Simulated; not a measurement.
# S2H2Ca2, r2SCAN: a self-consistent calculation at fixed positions

Program: an electronic-structure code (development build), plane waves with its own PAW datasets. The cell is a known structure type with other elements put in, then strained and with its atoms displaced. It was generated, and needn't be a real material.

## Input

Lengths are in Å, energies in eV and positions fractional. Keys for the starting density, mixing and convergence are left out.

```yaml
crystal:
  lattice:
    - [3.794548, -0.000155, -0.000325]
    - [-0.000155, 3.795045, 0.000474]
    - [-0.000579, 0.000843, 6.749745]
  atoms:
    - { symbol: S, position: [0.233955, 0.238902, 0.652669] }
    - { symbol: S, position: [0.737118, 0.743353, 0.341873] }
    - { symbol: H, position: [0.753674, 0.230954, 0.99693] }
    - { symbol: H, position: [0.241473, 0.747383, 0.002835] }
    - { symbol: Ca, position: [0.23342, 0.246163, 0.192764] }
    - { symbol: Ca, position: [0.750309, 0.764576, 0.805434] }
kpoints:
  mp_grid: { grid: [5, 5, 3], shift: [0.0, 0.0, 0.5] }
magnetization:
  spin_polarized: false
scf:
  occupations: { method: fermi_dirac, width: 0.033 }
  lower_state_search: "off"
hamiltonian:
  pseudopotentials: { kind: paw }
  xc: r2scan
basis:
  ecutwfc: 500
```

## Result

- Free energy: -5491.7760 eV per cell, -915.2960 eV per atom (its zero depends on the PAW datasets)
- Energy extrapolated to zero smearing: -5491.7677 eV per cell
- Valence electrons: 34
- k-points at the start of the run: 38
- Spin: not polarised

Electrons near each atom are the smooth valence density's integral over a sphere (radii in Å: S 1.32, H 0.66, Ca 1.40). The spheres may overlap, only waves up to 11 Å⁻¹ are summed, and the values aren't ionic charges.

| Atom | Electrons |
|---|---|
| S 1 | 5.16 |
| S 2 | 5.15 |
| H 3 | 0.65 |
| H 4 | 0.65 |
| Ca 5 | 8.48 |
| Ca 6 | 8.48 |

Long-wave Fourier components of the smooth valence density, as its integral over the cell times exp(-iG·r), in electrons:

| h k l | d, Å | Re | Im |
|---|---|---|---|
| 0 0 1 | 6.750 | 2.12 | -0.06 |
| 0 1 0 | 3.795 | 0.97 | -0.02 |
| 1 0 0 | 3.795 | 0.85 | 0.04 |
| 0 0 2 | 3.375 | -10.1 | -0.18 |
| 0 1 1 | 3.308 | -5.95 | 0.70 |
| 1 0 -1 | 3.308 | 6.55 | 0.15 |
| 0 1 -1 | 3.308 | 6.51 | -0.66 |
| 1 0 1 | 3.308 | -6.05 | -0.08 |
| 1 -1 0 | 2.683 | 12.8 | 1.08 |
| 1 1 0 | 2.683 | -12.7 | -0.66 |
| 0 1 2 | 2.522 | -9.88 | -0.15 |
| 1 0 -2 | 2.522 | 9.25 | 0.43 |
| 0 1 -2 | 2.522 | 9.13 | -0.19 |
| 1 0 2 | 2.522 | -9.93 | -0.83 |

This state isn't known to be the ground state.
